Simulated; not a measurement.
# N4S4Eu2C4, r2SCAN: a self-consistent calculation at fixed positions

Program: an electronic-structure code (development build), plane waves with its own PAW datasets. The cell is a known structure type with other elements put in, at an estimated volume. It was generated, and needn't be a real material.

## Input

Lengths are in Å, energies in eV and positions fractional. Keys for the starting density, mixing and convergence are left out.

```yaml
crystal:
  lattice:
    - [4.945673, 3.326724, 0.0]
    - [4.945673, -3.326724, 0.0]
    - [0.185201, 0.0, -8.22414]
  atoms:
    - { symbol: "N", position: [0.7204, 0.1626, 0.4471] }
    - { symbol: "N", position: [0.8374, 0.2796, 0.0529] }
    - { symbol: "N", position: [0.2796, 0.8374, 0.5529] }
    - { symbol: "N", position: [0.1626, 0.7204, 0.9471] }
    - { symbol: S, position: [0.2433, 0.3501, 0.3261] }
    - { symbol: S, position: [0.6499, 0.7567, 0.1739] }
    - { symbol: S, position: [0.7567, 0.6499, 0.6739] }
    - { symbol: S, position: [0.3501, 0.2433, 0.8261] }
    - { symbol: Eu, position: [0.098, 0.902, 0.25] }
    - { symbol: Eu, position: [0.902, 0.098, 0.75] }
    - { symbol: C, position: [0.5198, 0.2412, 0.3972] }
    - { symbol: C, position: [0.7588, 0.4802, 0.1028] }
    - { symbol: C, position: [0.4802, 0.7588, 0.6028] }
    - { symbol: C, position: [0.2412, 0.5198, 0.8972] }
kpoints:
  mp_grid: { grid: [3, 3, 3], shift: [0.0, 0.0, 0.5] }
magnetization:
  spin_polarized: false
scf:
  occupations: { method: fermi_dirac, width: 0.0889 }
  lower_state_search: standard
hamiltonian:
  pseudopotentials: { kind: paw }
  xc: r2scan
basis:
  ecutwfc: 500
```

## Result

- Free energy: -23721.2829 eV per cell, -1694.3774 eV per atom (its zero depends on the PAW datasets)
- Energy extrapolated to zero smearing: -23721.1496 eV per cell
- Valence electrons: 94
- k-points at the start of the run: 10
- Spin: not polarised

Electrons near each atom are the smooth valence density's integral over a sphere (radii in Å: N 1.02, S 1.32, Eu 1.40, C 1.06). The spheres may overlap, only waves up to 11 Å⁻¹ are summed, and the values aren't ionic charges.

| Atom | Electrons |
|---|---|
| N 1 | 5.32 |
| N 2 | 5.32 |
| N 3 | 5.32 |
| N 4 | 5.32 |
| S 5 | 5.66 |
| S 6 | 5.66 |
| S 7 | 5.66 |
| S 8 | 5.66 |
| Eu 9 | 14.68 |
| Eu 10 | 14.68 |
| C 11 | 4.78 |
| C 12 | 4.78 |
| C 13 | 4.78 |
| C 14 | 4.78 |

Long-wave Fourier components of the smooth valence density, as its integral over the cell times exp(-iG·r), in electrons:

| h k l | d, Å | Re | Im |
|---|---|---|---|
| 0 1 0 | 5.520 | 14.2 | 0.00 |
| 1 0 0 | 5.520 | 14.2 | 0.00 |
| 1 1 0 | 4.944 | 25.6 | 0.00 |
| 0 1 1 | 4.610 | -1.25 | 0.00 |
| 1 0 1 | 4.610 | 1.25 | 0.00 |
| 0 1 -1 | 4.557 | -15.2 | 0.00 |
| 1 0 -1 | 4.557 | 15.2 | 0.00 |
| 0 0 2 | 4.112 | -16.7 | 0.00 |
| 1 -1 0 | 3.327 | 1.31 | 0.00 |
| 0 1 2 | 3.318 | -2.06 | 0.00 |
| 1 0 2 | 3.318 | -2.06 | 0.00 |
| 0 1 -2 | 3.278 | -26.6 | 0.00 |
| 1 0 -2 | 3.278 | -26.6 | 0.00 |
| 1 1 2 | 3.197 | -26.4 | 0.00 |

This state isn't known to be the ground state.
